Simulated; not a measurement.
# AuNaBa4C8, r2SCAN: a self-consistent calculation at fixed positions

Program: an electronic-structure code (development build), plane waves with its own PAW datasets. The cell is a known structure type with other elements put in, then strained and with its atoms displaced. It was generated, and needn't be a real material.

## Input

Lengths are in Å, energies in eV and positions fractional. Keys for the starting density, mixing and convergence are left out.

```yaml
crystal:
  lattice:
    - [0.042022, 5.733493, 0.054364]
    - [5.775274, 0.042022, 0.046559]
    - [2.848315, 2.817311, -7.332126]
  atoms:
    - { symbol: Au, position: [0.99617, 0.992166, 0.000188] }
    - { symbol: Na, position: [0.502497, 0.494949, 0.001312] }
    - { symbol: Ba, position: [0.622508, 0.110407, 0.770046] }
    - { symbol: Ba, position: [0.11021, 0.617748, 0.762344] }
    - { symbol: Ba, position: [0.382849, 0.877266, 0.232536] }
    - { symbol: Ba, position: [0.880557, 0.381007, 0.234494] }
    - { symbol: C, position: [0.350203, 0.345095, 0.301962] }
    - { symbol: C, position: [0.654467, 0.647908, 0.70538] }
    - { symbol: C, position: [0.261354, 0.25785, 0.485933] }
    - { symbol: C, position: [0.742902, 0.741805, 0.514196] }
    - { symbol: C, position: [0.237064, 0.234277, 0.001401] }
    - { symbol: C, position: [0.234184, 0.765812, 0.998916] }
    - { symbol: C, position: [0.771528, 0.762733, 0.004433] }
    - { symbol: C, position: [0.7648, 0.242751, 0.999449] }
kpoints:
  mp_grid: { grid: [4, 4, 3], shift: [0.0, 0.5, 0.0] }
magnetization:
  spin_polarized: false
scf:
  occupations: { method: fermi_dirac }
  lower_state_search: "off"
hamiltonian:
  pseudopotentials: { kind: paw }
  xc: r2scan
basis:
  ecutwfc: 500
```

## Result

- Free energy: -40505.8472 eV per cell, -2893.2748 eV per atom (its zero depends on the PAW datasets)
- Energy extrapolated to zero smearing: -40505.6954 eV per cell
- Valence electrons: 100
- k-points at the start of the run: 24
- Spin: not polarised

Electrons near each atom are the smooth valence density's integral over a sphere (radii in Å: Au 1.40, Na 1.40, Ba 1.40, C 1.06). The spheres may overlap, only waves up to 11 Å⁻¹ are summed, and the values aren't ionic charges.

| Atom | Electrons |
|---|---|
| Au 1 | 19.03 |
| Na 2 | 9.33 |
| Ba 3 | 7.51 |
| Ba 4 | 7.51 |
| Ba 5 | 7.51 |
| Ba 6 | 7.52 |
| C 7 | 4.03 |
| C 8 | 3.92 |
| C 9 | 3.88 |
| C 10 | 3.76 |
| C 11 | 3.67 |
| C 12 | 3.79 |
| C 13 | 3.86 |
| C 14 | 3.72 |

Long-wave Fourier components of the smooth valence density, as its integral over the cell times exp(-iG·r), in electrons:

| h k l | d, Å | Re | Im |
|---|---|---|---|
| 0 0 1 | 7.381 | 34.4 | -0.14 |
| 0 1 0 | 5.407 | 4.73 | 0.76 |
| 1 0 0 | 5.378 | 5.19 | 1.02 |
| 0 1 1 | 5.348 | 4.75 | 0.75 |
| 1 0 1 | 5.310 | 4.38 | 1.35 |
| 1 1 1 | 4.098 | 12.7 | 0.38 |
| 1 -1 0 | 4.039 | 12.8 | -1.09 |
| 0 1 -1 | 3.775 | 13.7 | 0.35 |
| 1 0 -1 | 3.769 | 13.6 | 0.29 |
| 0 1 2 | 3.716 | 13.6 | 0.38 |
| 1 0 2 | 3.699 | 12.6 | -0.31 |
| 0 0 2 | 3.690 | 14.4 | -0.12 |
| 1 1 0 | 3.621 | 11.2 | 1.03 |
| 1 -1 -1 | 3.546 | 11.2 | -0.69 |

This state isn't known to be the ground state.
